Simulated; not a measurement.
# CoO, PBE +U: a self-consistent calculation at fixed positions

Program: an electronic-structure code (development build), plane waves with its own PAW datasets. The cell is a known structure type with other elements put in, at an estimated volume. It was generated, and needn't be a real material.

## Input

Lengths are in Å, energies in eV and positions fractional. Keys for the starting density, mixing and convergence are left out.

```yaml
crystal:
  lattice:
    - [0.0, 2.16534964, 2.16534964]
    - [2.16534964, 0.0, 2.16534964]
    - [2.16534964, 2.16534964, 0.0]
  atoms:
    - { symbol: Co, position: [0.0, 0.0, 0.0], spin: 3.0 }
    - { symbol: O, position: [0.5, 0.5, 0.5] }
kpoints:
  mp_grid: { grid: [7, 7, 7], shift: [0.0, 0.0, 0.0] }
magnetization:
  spin_polarized: true
scf:
  occupations: { method: gaussian, width: 0.0322 }
hamiltonian:
  pseudopotentials: { kind: paw }
  xc: pbe
  hubbard:
    projectors: all-electron-ortho-atomic
    sites: [{ species: Co, l: d, u_eff: 1.81 }]
basis:
  ecutwfc: 420
```

## Result

- Free energy: -5691.6590 eV per cell, -2845.8295 eV per atom (its zero depends on the PAW datasets)
- Energy extrapolated to zero smearing: -5691.6590 eV per cell
- Valence electrons: 23
- k-points at the start of the run: 172 (the crystal's symmetry wasn't imposed)
- Spin: collinear
- Total spin moment of the cell: about 3.0 μB

Electrons near each atom are the smooth valence density's integral over a sphere (radii in Å: Co 1.39, O 0.95). The spheres may overlap, only waves up to 11 Å⁻¹ are summed, and the values aren't ionic charges. The spin moments are the program's own, from other spheres that don't overlap.

| Atom | Electrons | Spin moment, μB |
|---|---|---|
| Co 1 | 16.32 | 2.59 |
| O 2 | 5.73 | 0.26 |

Eigenvalues of the Hubbard occupation matrices (spin up; spin down):

- Co 1 3d: 1.00 1.00 1.00 1.00 1.00; 0.07 0.14 0.14 0.98 0.98

Long-wave Fourier components of the smooth valence density, as its integral over the cell times exp(-iG·r), in electrons:

| h k l | d, Å | Re | Im |
|---|---|---|---|
| 0 0 1 | 2.500 | 7.37 | 0.00 |
| 0 1 0 | 2.500 | 7.41 | 0.00 |
| 1 0 0 | 2.500 | 7.37 | 0.00 |
| 1 1 1 | 2.500 | 7.37 | 0.00 |
| 0 1 1 | 2.165 | 13.5 | 0.00 |
| 1 0 1 | 2.165 | 13.5 | 0.00 |
| 1 1 0 | 2.165 | 13.5 | 0.00 |
| 0 1 -1 | 1.531 | 9.28 | 0.00 |
| 1 0 -1 | 1.531 | 9.12 | 0.00 |
| 1 1 2 | 1.531 | 9.12 | 0.00 |
| 1 2 1 | 1.531 | 9.28 | 0.00 |
| 1 -1 0 | 1.531 | 9.28 | 0.00 |
| 2 1 1 | 1.531 | 9.12 | 0.00 |
| 0 1 2 | 1.306 | 4.55 | 0.00 |

This state isn't known to be the ground state.
